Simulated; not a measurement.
# Nd2O2Cl2, CAM-B3LYP: a self-consistent calculation at fixed positions

Program: an electronic-structure code (development build), plane waves with its own PAW datasets. The cell matches entry 9009173 of the Crystallography Open Database, at 1.041 times its volume per atom.

## Input

Lengths are in Å, energies in eV and positions fractional. Keys for the starting density, mixing and convergence are left out.

```yaml
crystal:
  lattice:
    - [4.072164, 0.0, 0.0]
    - [0.0, 4.072164, 0.0]
    - [0.0, 0.0, 6.873423]
  atoms:
    - { symbol: Nd, position: [0.0, 0.5, 0.18] }
    - { symbol: Nd, position: [0.5, 0.0, 0.82] }
    - { symbol: O, position: [0.0, 0.0, 0.0] }
    - { symbol: O, position: [0.5, 0.5, 0.0] }
    - { symbol: Cl, position: [0.0, 0.5, 0.64] }
    - { symbol: Cl, position: [0.5, 0.0, 0.36] }
kpoints:
  mp_grid: { grid: [3, 3, 2], shift: [0, 0, 0] }
magnetization:
  spin_polarized: false
scf:
  occupations: { method: fermi_dirac, width: 0.0186 }
hamiltonian:
  pseudopotentials: { kind: paw }
  xc: cam_b3lyp
basis:
  ecutwfc: 420
```

## Result

The hybrid ran on the mesh above. Its free energy and density were then corrected to a 5×5×3 mesh, by adding the change that a BLYP run showed between the two meshes.

- Free energy: -18024.7181 eV per cell, -3004.1197 eV per atom (its zero depends on the PAW datasets)
- Valence electrons: 54
- Spin: not polarised

Electrons near each atom are the smooth valence density's integral over a sphere (radii in Å: Nd 1.40, O 0.95, Cl 1.28). The spheres may overlap, only waves up to 11 Å⁻¹ are summed, and the values aren't ionic charges.

| Atom | Electrons |
|---|---|
| Nd 1 | 11.38 |
| Nd 2 | 11.38 |
| O 3 | 5.74 |
| O 4 | 5.74 |
| Cl 5 | 6.28 |
| Cl 6 | 6.28 |

Long-wave Fourier components of the smooth valence density, as its integral over the cell times exp(-iG·r), in electrons:

| h k l | d, Å | Re | Im |
|---|---|---|---|
| 0 0 1 | 6.873 | 13.7 | 0.00 |
| 0 1 0 | 4.072 | -0.02 | 0.02 |
| 1 0 0 | 4.072 | -0.02 | -0.02 |
| 0 1 1 | 3.503 | 0.00 | 7.32 |
| 0 1 -1 | 3.503 | 0.02 | -7.29 |
| 1 0 1 | 3.503 | 0.00 | -7.32 |
| 1 0 -1 | 3.503 | 0.02 | 7.29 |
| 0 0 2 | 3.437 | -1.20 | 0.00 |
| 1 1 0 | 2.880 | -10.1 | 0.00 |
| 1 -1 0 | 2.880 | -10.1 | 0.02 |
| 1 1 1 | 2.656 | 7.52 | 0.00 |
| 1 1 -1 | 2.656 | 7.45 | 0.00 |
| 1 -1 1 | 2.656 | 7.49 | 0.01 |
| 1 -1 -1 | 2.656 | 7.49 | 0.01 |

A later search on this cell and these settings reached a state 118 meV per atom lower, so the state above isn't the ground state.
